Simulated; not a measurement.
# Re2Ag2O8, LDA: a self-consistent calculation at fixed positions

Program: an electronic-structure code (development build), plane waves with its own PAW datasets. The cell is a slab in vacuum. It was generated, and needn't be a real material.

## Input

Lengths are in Å, energies in eV and positions fractional. Keys for the starting density, mixing and convergence are left out.

```yaml
crystal:
  lattice:
    - [5.485466, 0.0, 0.0]
    - [-2.735015, 10.174058, 0.0]
    - [0.0, 0.0, 19.14892015]
  atoms:
    - { symbol: Re, position: [0.042982, 0.601168, 0.46213242] }
    - { symbol: Re, position: [0.852635, 0.21817, 0.426543] }
    - { symbol: Ag, position: [0.24923, 0.001424, 0.51353008] }
    - { symbol: Ag, position: [0.440854, 0.397147, 0.54773133] }
    - { symbol: O, position: [0.271892, 0.767955, 0.47400492] }
    - { symbol: O, position: [0.116998, 0.214355, 0.49188171] }
    - { symbol: O, position: [0.897334, 0.595657, 0.55040397] }
    - { symbol: O, position: [0.674952, 0.332134, 0.44813463] }
    - { symbol: O, position: [0.635319, 0.056965, 0.4299259] }
    - { symbol: O, position: [0.61314, 0.185974, 0.57345701] }
    - { symbol: O, position: [0.794451, 0.828052, 0.51008677] }
    - { symbol: O, position: [0.239936, 0.492812, 0.447594] }
kpoints:
  mp_grid: { grid: [4, 2, 1], shift: [0.0, 0.0, 0.0] }
magnetization:
  spin_polarized: false
scf:
  occupations: { method: fermi_dirac }
hamiltonian:
  pseudopotentials: { kind: paw }
  xc: lda
basis:
  ecutwfc: 420
```

## Result

- Free energy: -40547.0114 eV per cell, -3378.9176 eV per atom (its zero depends on the PAW datasets)
- Energy extrapolated to zero smearing: -40546.7223 eV per cell
- Valence electrons: 116
- k-points at the start of the run: 6
- Spin: not polarised

Electrons near each atom are the smooth valence density's integral over a sphere (radii in Å: Re 1.40, Ag 1.40, O 0.95). The spheres may overlap, only waves up to 11 Å⁻¹ are summed, and the values aren't ionic charges.

| Atom | Electrons |
|---|---|
| Re 1 | 14.07 |
| Re 2 | 14.17 |
| Ag 3 | 17.62 |
| Ag 4 | 17.67 |
| O 5 | 5.43 |
| O 6 | 5.47 |
| O 7 | 5.45 |
| O 8 | 5.59 |
| O 9 | 5.53 |
| O 10 | 5.18 |
| O 11 | 5.14 |
| O 12 | 5.59 |

Long-wave Fourier components of the smooth valence density, as the integral over the cell of the density times exp(-iG·r), in electrons:

| h k l | d, Å | Re | Im |
|---|---|---|---|
| 0 0 1 | 19.149 | -110 | -5.49 |
| 0 1 0 | 10.174 | -5.67 | -20.7 |
| 0 0 2 | 9.575 | 91.8 | 9.17 |
| 0 1 1 | 8.985 | 3.37 | 16.7 |
| 0 1 -1 | 8.985 | 6.74 | 19.2 |
| 0 1 2 | 6.973 | -0.82 | -8.72 |
| 0 1 -2 | 6.973 | -5.65 | -12.8 |
| 0 0 3 | 6.383 | -67.2 | -10.0 |
| 0 1 3 | 5.407 | -1.46 | -0.59 |
| 0 1 -3 | 5.407 | 2.01 | 3.17 |
| 1 0 0 | 5.297 | 2.41 | -9.20 |
| 1 -1 0 | 5.295 | -13.0 | -15.7 |
| 1 0 1 | 5.106 | 1.34 | 2.25 |
| 1 0 -1 | 5.106 | -6.55 | 18.9 |

This state isn't known to be the ground state.
